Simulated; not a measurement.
# Cr4Bi2, PBEsol with spin-orbit coupling: a self-consistent calculation at fixed positions

Program: an electronic-structure code (development build), plane waves with its own PAW datasets. The cell is a known structure type with other elements put in, then strained and with its atoms displaced. It was generated, and needn't be a real material.

## Input

Lengths are in Å, energies in eV and positions fractional. Keys for the starting density, mixing and convergence are left out.

```yaml
crystal:
  lattice:
    - [-0.004008, 3.878478, 3.878805]
    - [3.87859, -0.001651, 3.876448]
    - [3.864678, 3.862209, 0.012261]
  atoms:
    - { symbol: Cr, position: [0.624501, 0.624107, 0.626564] }
    - { symbol: Cr, position: [0.123516, 0.622199, 0.615765] }
    - { symbol: Cr, position: [0.614045, 0.607931, 0.13702] }
    - { symbol: Cr, position: [0.630751, 0.128342, 0.628628] }
    - { symbol: Bi, position: [0.004444, 0.006087, 0.98031] }
    - { symbol: Bi, position: [0.249316, 0.24037, 0.251606] }
kpoints:
  mp_grid: { grid: [4, 4, 4], shift: [0.0, 0.0, 0.0] }
magnetization:
  noncollinear: true
  spin_orbit: true
scf:
  occupations: { method: fermi_dirac }
hamiltonian:
  pseudopotentials: { kind: paw_fr }
  xc: pbesol
basis:
  ecutwfc: 420
```

## Result

- Free energy: -37956.7424 eV per cell, -6326.1237 eV per atom (its zero depends on the PAW datasets)
- Energy extrapolated to zero smearing: -37956.5781 eV per cell
- Valence electrons: 86
- k-points at the start of the run: 36
- Spin: spinor wavefunctions, with every site's spin moment under 0.01 μB

Electrons near each atom are the smooth valence density's integral over a sphere (radii in Å: Cr 1.40, Bi 1.40). The spheres may overlap, only waves up to 11 Å⁻¹ are summed, and the values aren't ionic charges.

| Atom | Electrons |
|---|---|
| Cr 1 | 13.16 |
| Cr 2 | 13.16 |
| Cr 3 | 13.16 |
| Cr 4 | 13.16 |
| Bi 5 | 12.85 |
| Bi 6 | 12.85 |

Long-wave Fourier components of the smooth valence density, as its integral over the cell times exp(-iG·r), in electrons:

| h k l | d, Å | Re | Im |
|---|---|---|---|
| 1 0 0 | 4.480 | -5.50 | 4.81 |
| 0 1 0 | 4.476 | -5.90 | 3.67 |
| 1 1 1 | 4.474 | -5.00 | -5.52 |
| 0 0 1 | 4.455 | -6.38 | 5.87 |
| 0 1 1 | 3.874 | 0.89 | 0.36 |
| 1 1 0 | 3.872 | 2.34 | -1.14 |
| 1 0 1 | 3.871 | -1.41 | 0.99 |
| 1 -1 0 | 2.744 | 14.4 | -0.50 |
| 2 1 1 | 2.743 | 14.2 | 0.26 |
| 1 2 1 | 2.742 | 14.1 | 4.53 |
| 1 0 -1 | 2.735 | 14.4 | -1.82 |
| 0 1 -1 | 2.732 | 14.3 | -2.45 |
| 1 1 2 | 2.732 | 14.1 | 1.85 |
| 0 2 1 | 2.339 | 16.5 | 16.2 |

A later search on this cell and these settings reached a state 234 meV per atom lower, so the state above isn't the ground state.
